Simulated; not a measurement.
# Pb2Pd4Pr4, PBE: a self-consistent calculation at fixed positions

Program: an electronic-structure code (development build), plane waves with its own PAW datasets. The cell matches entry 1532872 of the Crystallography Open Database, at 1.031 times its volume per atom.

## Input

Lengths are in Å, energies in eV and positions fractional. Keys for the starting density, mixing and convergence are left out.

```yaml
crystal:
  lattice:
    - [7.958912, 0.0, 0.0]
    - [0.0, 7.958912, 0.0]
    - [0.0, 0.0, 3.875846]
  atoms:
    - { symbol: Pb, position: [0.0, 0.0, 0.0] }
    - { symbol: Pb, position: [0.5, 0.5, 0.0] }
    - { symbol: Pd, position: [0.377, 0.877, 0.0] }
    - { symbol: Pd, position: [0.123, 0.377, 0.0] }
    - { symbol: Pd, position: [0.623, 0.123, 0.0] }
    - { symbol: Pd, position: [0.877, 0.623, 0.0] }
    - { symbol: Pr, position: [0.1763, 0.6763, 0.5] }
    - { symbol: Pr, position: [0.3237, 0.1763, 0.5] }
    - { symbol: Pr, position: [0.8237, 0.3237, 0.5] }
    - { symbol: Pr, position: [0.6763, 0.8237, 0.5] }
kpoints:
  mp_grid: { grid: [3, 3, 5], shift: [0.5, 0.5, 0.0] }
magnetization:
  spin_polarized: false
scf:
  occupations: { method: fermi_dirac }
  lower_state_search: "off"
hamiltonian:
  pseudopotentials: { kind: paw }
  xc: pbe
basis:
  ecutwfc: 420
```

## Result

- Free energy: -79448.1357 eV per cell, -7944.8136 eV per atom (its zero depends on the PAW datasets)
- Energy extrapolated to zero smearing: -79447.2449 eV per cell
- Valence electrons: 152
- k-points at the start of the run: 9
- Spin: not polarised

Electrons near each atom are the smooth valence density's integral over a sphere (radii in Å: Pb 1.40, Pd 1.40, Pr 1.40). The spheres may overlap, only waves up to 11 Å⁻¹ are summed, and the values aren't ionic charges.

| Atom | Electrons |
|---|---|
| Pb 1 | 12.07 |
| Pb 2 | 12.07 |
| Pd 3 | 17.31 |
| Pd 4 | 17.31 |
| Pd 5 | 17.31 |
| Pd 6 | 17.31 |
| Pr 7 | 10.42 |
| Pr 8 | 10.42 |
| Pr 9 | 10.42 |
| Pr 10 | 10.42 |

Long-wave Fourier components of the smooth valence density, as its integral over the cell times exp(-iG·r), in electrons:

| h k l | d, Å | Re | Im |
|---|---|---|---|
| 1 1 0 | 5.628 | -17.4 | 0.00 |
| 1 -1 0 | 5.628 | -17.4 | 0.00 |
| 0 2 0 | 3.979 | 1.96 | 0.00 |
| 2 0 0 | 3.979 | 1.96 | 0.00 |
| 0 0 1 | 3.876 | 43.8 | 0.00 |
| 1 2 0 | 3.559 | 16.9 | 0.00 |
| 1 -2 0 | 3.559 | -16.9 | 0.00 |
| 2 1 0 | 3.559 | -16.9 | 0.00 |
| 2 -1 0 | 3.559 | 16.9 | 0.00 |
| 1 1 1 | 3.192 | -4.27 | 0.00 |
| 1 1 -1 | 3.192 | -4.27 | 0.00 |
| 1 -1 1 | 3.192 | -4.27 | 0.00 |
| 1 -1 -1 | 3.192 | -4.27 | 0.00 |
| 2 2 0 | 2.814 | 21.4 | 0.00 |

This state isn't known to be the ground state.
